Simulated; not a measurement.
# Si2LuRh2, r2SCAN: a self-consistent calculation at fixed positions

Program: an electronic-structure code (development build), plane waves with its own PAW datasets. The cell matches entry 1521572 of the Crystallography Open Database, at 1.016 times its volume per atom.

## Input

Lengths are in Å, energies in eV and positions fractional. Keys for the starting density, mixing and convergence are left out.

```yaml
crystal:
  lattice:
    - [0.0, 4.02578, 0.0]
    - [4.02578, 0.0, 0.0]
    - [2.01289, 2.01289, -4.940501]
  atoms:
    - { symbol: Si, position: [0.362, 0.362, 0.276] }
    - { symbol: Si, position: [0.638, 0.638, 0.724] }
    - { symbol: Lu, position: [0.0, 0.0, 0.0] }
    - { symbol: Rh, position: [0.75, 0.25, 0.5] }
    - { symbol: Rh, position: [0.25, 0.75, 0.5] }
kpoints:
  mp_grid: { grid: [5, 5, 4], shift: [0.0, 0.0, 0.0] }
magnetization:
  spin_polarized: false
scf:
  occupations: { method: fermi_dirac }
  lower_state_search: "off"
hamiltonian:
  pseudopotentials: { kind: paw }
  xc: r2scan
basis:
  ecutwfc: 500
```

## Result

- Free energy: -28857.6377 eV per cell, -5771.5275 eV per atom (its zero depends on the PAW datasets)
- Energy extrapolated to zero smearing: -28857.5992 eV per cell
- Valence electrons: 67
- k-points at the start of the run: 33
- Spin: not polarised

Electrons near each atom are the smooth valence density's integral over a sphere (radii in Å: Si 1.40, Lu 1.40, Rh 1.40). The spheres may overlap, only waves up to 11 Å⁻¹ are summed, and the values aren't ionic charges.

| Atom | Electrons |
|---|---|
| Si 1 | 4.12 |
| Si 2 | 4.12 |
| Lu 3 | 22.76 |
| Rh 4 | 16.84 |
| Rh 5 | 16.84 |

Long-wave Fourier components of the smooth valence density, as its integral over the cell times exp(-iG·r), in electrons:

| h k l | d, Å | Re | Im |
|---|---|---|---|
| 0 0 1 | 4.941 | -7.99 | 0.00 |
| 0 1 0 | 3.728 | 16.9 | 0.00 |
| 0 1 1 | 3.728 | 16.9 | 0.00 |
| 1 0 0 | 3.728 | 16.9 | 0.00 |
| 1 0 1 | 3.728 | 16.9 | 0.00 |
| 1 1 1 | 2.847 | -2.17 | 0.00 |
| 1 -1 0 | 2.847 | -2.17 | 0.00 |
| 0 1 2 | 2.549 | 16.5 | 0.00 |
| 0 1 -1 | 2.549 | 16.5 | 0.00 |
| 1 0 2 | 2.549 | 16.5 | 0.00 |
| 1 0 -1 | 2.549 | 16.5 | 0.00 |
| 0 0 2 | 2.470 | 31.7 | 0.00 |
| 1 1 0 | 2.466 | 32.5 | 0.00 |
| 1 1 2 | 2.466 | 32.5 | 0.00 |

This state isn't known to be the ground state.
